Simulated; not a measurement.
# Se4Er2, r2SCAN: a self-consistent calculation at fixed positions

Program: an electronic-structure code (development build), plane waves with its own PAW datasets. The cell is a known structure type with other elements put in, at an estimated volume. It was generated, and needn't be a real material. It carries a charge of +1 e.

## Input

Lengths are in Å, energies in eV and positions fractional. Keys for the starting density, mixing and convergence are left out.

```yaml
crystal:
  lattice:
    - [4.062675, 0.0, 0.0]
    - [0.0, 4.062675, 0.0]
    - [0.0, 0.0, 8.300909]
  atoms:
    - { symbol: Se, position: [0.0, 0.0, 0.0] }
    - { symbol: Se, position: [0.5, 0.5, 0.0] }
    - { symbol: Se, position: [0.5, 0.0, 0.63] }
    - { symbol: Se, position: [0.0, 0.5, 0.37] }
    - { symbol: Er, position: [0.5, 0.0, 0.27] }
    - { symbol: Er, position: [0.0, 0.5, 0.73] }
kpoints:
  mp_grid: { grid: [5, 5, 2], shift: [0.5, 0.5, 0.5] }
magnetization:
  spin_polarized: false
scf:
  occupations: { method: fermi_dirac, width: 0.0463 }
  lower_state_search: standard
hamiltonian:
  pseudopotentials: { kind: paw }
  xc: r2scan
total_charge: 1
basis:
  ecutwfc: 500
```

## Result

- Free energy: -46126.5500 eV per cell, -7687.7583 eV per atom (its zero depends on the PAW datasets)
- Energy extrapolated to zero smearing: -46126.4240 eV per cell
- Valence electrons: 107
- k-points at the start of the run: 25 (the crystal's symmetry wasn't imposed)
- Spin: not polarised

Electrons near each atom are the smooth valence density's integral over a sphere (radii in Å: Se 1.40, Er 1.40). The spheres may overlap, only waves up to 11 Å⁻¹ are summed, and the values aren't ionic charges.

| Atom | Electrons |
|---|---|
| Se 1 | 14.84 |
| Se 2 | 14.84 |
| Se 3 | 14.97 |
| Se 4 | 14.97 |
| Er 5 | 19.77 |
| Er 6 | 19.77 |

Long-wave Fourier components of the smooth valence density, as the integral over the cell of the density times exp(-iG·r), in electrons:

| h k l | d, Å | Re | Im |
|---|---|---|---|
| 0 0 1 | 8.301 | 4.24 | 0.00 |
| 0 0 2 | 4.151 | -9.25 | 0.00 |
| 0 1 1 | 3.649 | 0.00 | -14.2 |
| 0 1 -1 | 3.649 | 0.00 | 14.2 |
| 1 0 1 | 3.649 | 0.00 | 14.2 |
| 1 0 -1 | 3.649 | 0.00 | -14.2 |
| 0 1 2 | 2.903 | 0.00 | -14.3 |
| 0 1 -2 | 2.903 | 0.00 | 14.3 |
| 1 0 2 | 2.903 | 0.00 | 14.3 |
| 1 0 -2 | 2.903 | 0.00 | -14.3 |
| 1 1 0 | 2.873 | -28.1 | 0.00 |
| 1 -1 0 | 2.873 | -28.1 | 0.00 |
| 0 0 3 | 2.767 | 46.2 | 0.00 |
| 1 1 1 | 2.715 | 37.5 | 0.00 |

This state isn't known to be the ground state. Spin polarisation was switched off, and a magnetic state may lie much lower.
